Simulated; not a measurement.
# YKSe2, a composed functional: a self-consistent calculation at fixed positions

Program: an electronic-structure code (development build), plane waves with its own PAW datasets. The cell is a known structure type with other elements put in, at an estimated volume. It was generated, and needn't be a real material.

## Input

Lengths are in Å, energies in eV and positions fractional. Keys for the starting density, mixing and convergence are left out.

```yaml
crystal:
  lattice:
    - [4.092817, 0.0, 0.0]
    - [-2.046408, 3.544486, 0.0]
    - [0.0, -2.362987, 7.423848]
  atoms:
    - { symbol: "Y", position: [0.5, 0.0, 0.5] }
    - { symbol: K, position: [0.0, 0.0, 0.0] }
    - { symbol: Se, position: [0.23444, 0.46888, 0.70332] }
    - { symbol: Se, position: [0.76556, 0.53112, 0.29668] }
kpoints:
  mp_grid: { grid: [3, 3, 2], shift: [0, 0, 0] }
magnetization:
  spin_polarized: false
scf:
  occupations: { method: fermi_dirac, width: 0.0924 }
hamiltonian:
  pseudopotentials: { kind: paw }
  xc:
    exchange: hjs_pbesol
    correlation: pbesol
    exx: { coeff: 0.273, omega: 0.199 }
basis:
  ecutwfc: 420
```

## Result

The hybrid ran on the mesh above. Its free energy and density were then corrected to a 5×5×3 mesh, by adding the change that a PBEsol run showed between the two meshes.

- Free energy: -16225.1656 eV per cell, -4056.2914 eV per atom (its zero depends on the PAW datasets)
- Valence electrons: 52
- k-points at the start of the run: 8
- Spin: not polarised

Electrons near each atom are the smooth valence density's integral over a sphere (radii in Å: Y 1.40, K 1.40, Se 1.40). The spheres may overlap, only waves up to 11 Å⁻¹ are summed, and the values aren't ionic charges.

| Atom | Electrons |
|---|---|
| Y 1 | 8.81 |
| K 2 | 7.90 |
| Se 3 | 15.20 |
| Se 4 | 15.20 |

Long-wave Fourier components of the smooth valence density, as its integral over the cell times exp(-iG·r), in electrons:

| h k l | d, Å | Re | Im |
|---|---|---|---|
| 0 0 1 | 7.424 | -10.1 | 0.00 |
| 0 0 2 | 3.712 | -8.31 | 0.00 |
| 1 0 0 | 3.500 | 2.02 | 0.00 |
| 1 -1 0 | 3.500 | 2.02 | 0.00 |
| 0 1 -1 | 3.500 | 2.02 | 0.00 |
| 1 0 -1 | 3.377 | -11.7 | 0.00 |
| 0 1 0 | 3.377 | -11.7 | 0.00 |
| 1 -1 1 | 3.377 | -11.7 | 0.00 |
| 0 1 -2 | 2.990 | 30.4 | 0.00 |
| 1 0 1 | 2.990 | 30.4 | 0.00 |
| 1 -1 -1 | 2.990 | 30.4 | 0.00 |
| 0 1 1 | 2.773 | 9.68 | 0.00 |
| 1 0 -2 | 2.773 | 9.68 | 0.00 |
| 1 -1 2 | 2.773 | 9.68 | 0.00 |

This state isn't known to be the ground state.
